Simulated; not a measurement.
# Sn4Hf4Pt4, PBE with spin-orbit coupling: a self-consistent calculation at fixed positions

Program: an electronic-structure code (development build), plane waves with its own PAW datasets. The cell is a known structure type with other elements put in, at an estimated volume. It was generated, and needn't be a real material.

## Input

Lengths are in Å, energies in eV and positions fractional. Keys for the starting density, mixing and convergence are left out.

```yaml
crystal:
  lattice:
    - [6.926402, 0.0, 0.0]
    - [0.0, 4.106768, 0.0]
    - [0.0, 0.0, 7.938552]
  atoms:
    - { symbol: Sn, position: [0.7573, 0.25, 0.6223] }
    - { symbol: Sn, position: [0.7427, 0.75, 0.1223] }
    - { symbol: Sn, position: [0.2573, 0.25, 0.8777] }
    - { symbol: Sn, position: [0.2427, 0.75, 0.3777] }
    - { symbol: Hf, position: [0.0257, 0.25, 0.1779] }
    - { symbol: Hf, position: [0.4743, 0.75, 0.6779] }
    - { symbol: Hf, position: [0.5257, 0.25, 0.3221] }
    - { symbol: Hf, position: [0.9743, 0.75, 0.8221] }
    - { symbol: Pt, position: [0.1448, 0.25, 0.5631] }
    - { symbol: Pt, position: [0.3552, 0.75, 0.0631] }
    - { symbol: Pt, position: [0.6448, 0.25, 0.9369] }
    - { symbol: Pt, position: [0.8552, 0.75, 0.4369] }
kpoints:
  mp_grid: { grid: [3, 5, 3], shift: [0.5, 0.0, 0.5] }
magnetization:
  noncollinear: true
  spin_orbit: true
scf:
  occupations: { method: cold, width: 0.0769 }
hamiltonian:
  pseudopotentials: { kind: paw_fr }
  xc: pbe
basis:
  ecutwfc: 420
```

## Result

- Free energy: -137302.4810 eV per cell, -11441.8734 eV per atom (its zero depends on the PAW datasets)
- Energy extrapolated to zero smearing: -137302.4813 eV per cell
- Valence electrons: 232
- k-points at the start of the run: 12
- Spin: spinor wavefunctions, with every site's spin moment under 0.01 μB

Electrons near each atom are the smooth valence density's integral over a sphere (radii in Å: Sn 1.40, Hf 1.40, Pt 1.40). The spheres may overlap, only waves up to 11 Å⁻¹ are summed, and the values aren't ionic charges.

| Atom | Electrons |
|---|---|
| Sn 1 | 12.75 |
| Sn 2 | 12.75 |
| Sn 3 | 12.75 |
| Sn 4 | 12.75 |
| Hf 5 | 23.90 |
| Hf 6 | 23.90 |
| Hf 7 | 23.90 |
| Hf 8 | 23.90 |
| Pt 9 | 17.14 |
| Pt 10 | 17.14 |
| Pt 11 | 17.14 |
| Pt 12 | 17.14 |

Long-wave Fourier components of the smooth valence density, as the integral over the cell of the density times exp(-iG·r), in electrons:

| h k l | d, Å | Re | Im |
|---|---|---|---|
| 1 0 1 | 5.219 | 2.95 | 0.00 |
| 1 0 -1 | 5.219 | 2.95 | 0.00 |
| 0 0 2 | 3.969 | -10.9 | 0.00 |
| 0 1 1 | 3.648 | -23.8 | 0.00 |
| 0 1 -1 | 3.648 | 23.8 | 0.00 |
| 2 0 0 | 3.463 | 23.2 | 0.00 |
| 1 0 2 | 3.444 | -0.54 | 0.00 |
| 1 0 -2 | 3.444 | 0.54 | 0.00 |
| 1 1 1 | 3.227 | 3.71 | 0.00 |
| 1 1 -1 | 3.227 | 3.71 | 0.00 |
| 1 -1 1 | 3.227 | -3.71 | 0.00 |
| 1 -1 -1 | 3.227 | -3.71 | 0.00 |
| 2 0 1 | 3.174 | -5.52 | 0.00 |
| 2 0 -1 | 3.174 | 5.52 | 0.00 |

This state isn't known to be the ground state.
